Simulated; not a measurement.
# N16Be8Si7B, a composed functional: a self-consistent calculation at fixed positions

Program: an electronic-structure code (development build), plane waves with its own PAW datasets. The cell is a crystal's, with a point defect. It was generated, and needn't be a real material.

## Input

Lengths are in Å, energies in eV and positions fractional. Keys for the starting density, mixing and convergence are left out.

```yaml
crystal:
  lattice:
    - [4.924934, 0.006144, 0.025069]
    - [0.030638, 5.900979, 4.953543]
    - [0.016449, -5.779995, 4.804784]
  atoms:
    - { symbol: "N", position: [0.102465, 0.2435, 0.106436] }
    - { symbol: "N", position: [0.047484, 0.760915, 0.634482] }
    - { symbol: "N", position: [0.956638, 0.873402, 0.012264] }
    - { symbol: "N", position: [0.934135, 0.356332, 0.530117] }
    - { symbol: "N", position: [0.413932, 0.769445, 0.145879] }
    - { symbol: "N", position: [0.421728, 0.249762, 0.626317] }
    - { symbol: "N", position: [0.554463, 0.364778, 0.019418] }
    - { symbol: "N", position: [0.569797, 0.877778, 0.504824] }
    - { symbol: Be, position: [0.051021, 0.826398, 0.19396] }
    - { symbol: Be, position: [0.09815, 0.303722, 0.698569] }
    - { symbol: Be, position: [0.870961, 0.442007, 0.071512] }
    - { symbol: Be, position: [0.911967, 0.921693, 0.561314] }
    - { symbol: Be, position: [0.397758, 0.299393, 0.199134] }
    - { symbol: Be, position: [0.409793, 0.789432, 0.674542] }
    - { symbol: Be, position: [0.600607, 0.927176, 0.054396] }
    - { symbol: Be, position: [0.613456, 0.438174, 0.569369] }
    - { symbol: "N", position: [0.072865, 0.03088, 0.375203] }
    - { symbol: "N", position: [0.069802, 0.489575, 0.878974] }
    - { symbol: "N", position: [0.888766, 0.619281, 0.243793] }
    - { symbol: "N", position: [0.911642, 0.106063, 0.739196] }
    - { symbol: "N", position: [0.399808, 0.500211, 0.379216] }
    - { symbol: "N", position: [0.428553, 0.009919, 0.90355] }
    - { symbol: "N", position: [0.571498, 0.115829, 0.2662] }
    - { symbol: "N", position: [0.614626, 0.62718, 0.766793] }
    - { symbol: Si, position: [0.135496, 0.575094, 0.445457] }
    - { symbol: B, position: [0.047891, 0.071978, 0.941207] }
    - { symbol: Si, position: [0.936807, 0.187961, 0.309609] }
    - { symbol: Si, position: [0.908364, 0.691655, 0.820434] }
    - { symbol: Si, position: [0.40098, 0.075146, 0.44211] }
    - { symbol: Si, position: [0.434853, 0.566023, 0.931241] }
    - { symbol: Si, position: [0.591344, 0.662139, 0.312489] }
    - { symbol: Si, position: [0.596371, 0.169253, 0.804774] }
kpoints:
  mp_grid: { grid: [4, 3, 3], shift: [0.0, 0.5, 0.5] }
magnetization:
  spin_polarized: false
scf:
  occupations: { method: cold, width: 0.069 }
  lower_state_search: "off"
hamiltonian:
  pseudopotentials: { kind: paw }
  xc:
    exchange: { pbe: { weight: 1.0, kappa: 0.635, mu: 0.1397 } }
    correlation: pbe
basis:
  ecutwfc: 420
```

## Result

- Free energy: -11302.1412 eV per cell, -353.1919 eV per atom (its zero depends on the PAW datasets)
- Energy extrapolated to zero smearing: -11302.1423 eV per cell
- Valence electrons: 127
- k-points at the start of the run: 19
- Spin: not polarised

Electrons near each atom are the smooth valence density's integral over a sphere (radii in Å: N 1.02, Be 1.31, Si 1.40, B 1.15). The spheres may overlap, only waves up to 11 Å⁻¹ are summed, and the values aren't ionic charges.

| Atom | Electrons |
|---|---|
| N 1 | 5.05 |
| N 2 | 5.22 |
| N 3 | 5.10 |
| N 4 | 5.02 |
| N 5 | 4.97 |
| N 6 | 5.21 |
| N 7 | 5.05 |
| N 8 | 5.04 |
| Be 9 | 3.29 |
| Be 10 | 3.60 |
| Be 11 | 3.22 |
| Be 12 | 3.49 |
| Be 13 | 3.48 |
| Be 14 | 2.75 |
| Be 15 | 3.27 |
| Be 16 | 2.86 |
| N 17 | 5.39 |
| N 18 | 5.01 |
| N 19 | 5.23 |
| N 20 | 5.14 |
| N 21 | 5.46 |
| N 22 | 4.95 |
| N 23 | 5.17 |
| N 24 | 5.42 |
| Si 25 | 5.27 |
| B 26 | 2.94 |
| Si 27 | 5.47 |
| Si 28 | 5.82 |
| Si 29 | 5.77 |
| Si 30 | 4.76 |
| Si 31 | 5.70 |
| Si 32 | 5.23 |

Long-wave Fourier components of the smooth valence density, as the integral over the cell of the density times exp(-iG·r), in electrons:

| h k l | d, Å | Re | Im |
|---|---|---|---|
| 0 1 0 | 7.581 | 1.64 | -1.41 |
| 0 0 1 | 7.396 | -0.12 | -0.38 |
| 0 1 -1 | 5.839 | -0.62 | 1.73 |
| 1 0 0 | 4.925 | 0.35 | 0.37 |
| 0 1 1 | 4.878 | -0.43 | 0.12 |
| 1 1 0 | 4.147 | -2.37 | -0.12 |
| 1 -1 0 | 4.113 | 3.55 | -0.58 |
| 1 0 1 | 4.111 | -2.54 | 2.72 |
| 1 0 -1 | 4.088 | 2.91 | -2.97 |
| 0 2 0 | 3.791 | -0.26 | -5.71 |
| 1 1 -1 | 3.769 | 3.66 | 0.19 |
| 1 -1 1 | 3.760 | 3.14 | -3.62 |
| 0 0 2 | 3.698 | 0.86 | 1.42 |
| 0 2 -1 | 3.647 | 2.01 | 2.29 |

This state isn't known to be the ground state.
